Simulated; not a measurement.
# SiCaS4Li2, r2SCAN: a self-consistent calculation at fixed positions

Program: an electronic-structure code (development build), plane waves with its own PAW datasets. The cell is a known structure type with other elements put in, at an estimated volume. It was generated, and needn't be a real material.

## Input

Lengths are in Å, energies in eV and positions fractional. Keys for the starting density, mixing and convergence are left out.

```yaml
crystal:
  lattice:
    - [-2.932377, 2.932377, 3.768456]
    - [2.932377, -2.932377, 3.768456]
    - [2.932377, 2.932377, -3.768456]
  atoms:
    - { symbol: Si, position: [0.0, 0.0, 0.0] }
    - { symbol: Ca, position: [0.5, 0.5, 0.0] }
    - { symbol: S, position: [0.331, 0.331, 0.378] }
    - { symbol: S, position: [0.669, 0.047, 0.0] }
    - { symbol: S, position: [0.953, 0.953, 0.622] }
    - { symbol: S, position: [0.047, 0.669, 0.0] }
    - { symbol: Li, position: [0.75, 0.25, 0.5] }
    - { symbol: Li, position: [0.25, 0.75, 0.5] }
kpoints:
  mp_grid: { grid: [4, 4, 4], shift: [0.5, 0.5, 0.5] }
magnetization:
  spin_polarized: false
scf:
  occupations: { method: gaussian, width: 0.0283 }
  lower_state_search: "off"
hamiltonian:
  pseudopotentials: { kind: paw }
  xc: r2scan
basis:
  ecutwfc: 500
```

## Result

- Free energy: -6503.4915 eV per cell, -812.9364 eV per atom (its zero depends on the PAW datasets)
- Energy extrapolated to zero smearing: -6503.4915 eV per cell
- Valence electrons: 44
- k-points at the start of the run: 11
- Spin: not polarised

Electrons near each atom are the smooth valence density's integral over a sphere (radii in Å: Si 1.40, Ca 1.40, S 1.32, Li 1.40). The spheres may overlap, only waves up to 11 Å⁻¹ are summed, and the values aren't ionic charges.

| Atom | Electrons |
|---|---|
| Si 1 | 5.73 |
| Ca 2 | 8.41 |
| S 3 | 5.79 |
| S 4 | 5.79 |
| S 5 | 5.79 |
| S 6 | 5.79 |
| Li 7 | 3.33 |
| Li 8 | 3.33 |

Long-wave Fourier components of the smooth valence density, as its integral over the cell times exp(-iG·r), in electrons:

| h k l | d, Å | Re | Im |
|---|---|---|---|
| 0 1 0 | 4.628 | -1.02 | 0.00 |
| 0 1 -1 | 4.628 | -1.02 | 0.00 |
| 1 0 0 | 4.628 | -1.02 | 0.00 |
| 1 0 -1 | 4.628 | -1.02 | 0.00 |
| 0 0 1 | 4.147 | 6.75 | 0.00 |
| 1 -1 0 | 4.147 | 6.75 | 0.00 |
| 1 1 -1 | 3.768 | 0.97 | 0.00 |
| 1 -1 1 | 2.932 | 2.66 | 0.00 |
| 1 -1 -1 | 2.932 | 2.66 | 0.00 |
| 0 2 -1 | 2.789 | 9.48 | -8.06 |
| 1 1 0 | 2.789 | 9.48 | 8.06 |
| 1 1 -2 | 2.789 | 9.48 | 8.06 |
| 2 0 -1 | 2.789 | 9.48 | -8.06 |
| 0 1 1 | 2.477 | -5.38 | 3.72 |

This state isn't known to be the ground state.
